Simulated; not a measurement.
# GdSnPt2, PBEsol: a self-consistent calculation at fixed positions

Program: an electronic-structure code (development build), plane waves with its own PAW datasets. The cell is a known structure type with other elements put in, at an estimated volume. It was generated, and needn't be a real material.

## Input

Lengths are in Å, energies in eV and positions fractional. Keys for the starting density, mixing and convergence are left out.

```yaml
crystal:
  lattice:
    - [0.0, 3.47201, 3.47201]
    - [3.47201, 0.0, 3.47201]
    - [3.47201, 3.47201, 0.0]
  atoms:
    - { symbol: Gd, position: [0.0, 0.0, 0.0] }
    - { symbol: Sn, position: [0.5, 0.5, 0.5] }
    - { symbol: Pt, position: [0.25, 0.25, 0.25] }
    - { symbol: Pt, position: [0.75, 0.75, 0.75] }
kpoints:
  mp_grid: { grid: [5, 5, 5], shift: [0.0, 0.0, 0.0] }
magnetization:
  spin_polarized: false
scf:
  occupations: { method: fermi_dirac }
  lower_state_search: "off"
hamiltonian:
  pseudopotentials: { kind: paw }
  xc: pbesol
basis:
  ecutwfc: 420
```

## Result

- Free energy: -39941.4607 eV per cell, -9985.3652 eV per atom (its zero depends on the PAW datasets)
- Energy extrapolated to zero smearing: -39941.0176 eV per cell
- Valence electrons: 68
- k-points at the start of the run: 10
- Spin: not polarised

Electrons near each atom are the smooth valence density's integral over a sphere (radii in Å: Gd 1.40, Sn 1.40, Pt 1.40). The spheres may overlap, only waves up to 11 Å⁻¹ are summed, and the values aren't ionic charges.

| Atom | Electrons |
|---|---|
| Gd 1 | 15.91 |
| Sn 2 | 12.17 |
| Pt 3 | 16.90 |
| Pt 4 | 16.90 |

Long-wave Fourier components of the smooth valence density, as the integral over the cell of the density times exp(-iG·r), in electrons:

| h k l | d, Å | Re | Im |
|---|---|---|---|
| 0 1 0 | 4.009 | 2.92 | 0.00 |
| 1 0 0 | 4.009 | 2.92 | 0.00 |
| 0 0 1 | 4.009 | 2.92 | 0.00 |
| 1 1 1 | 4.009 | 2.92 | 0.00 |
| 0 1 1 | 3.472 | -3.69 | 0.00 |
| 1 0 1 | 3.472 | -3.69 | 0.00 |
| 1 1 0 | 3.472 | -3.69 | 0.00 |
| 1 -1 0 | 2.455 | 32.7 | 0.00 |
| 0 1 -1 | 2.455 | 32.7 | 0.00 |
| 1 0 -1 | 2.455 | 32.7 | 0.00 |
| 1 2 1 | 2.455 | 32.7 | 0.00 |
| 2 1 1 | 2.455 | 32.7 | 0.00 |
| 1 1 2 | 2.455 | 32.7 | 0.00 |
| 0 2 1 | 2.094 | 1.50 | 0.00 |

This state isn't known to be the ground state. Spin polarisation was switched off, and a magnetic state may lie much lower.
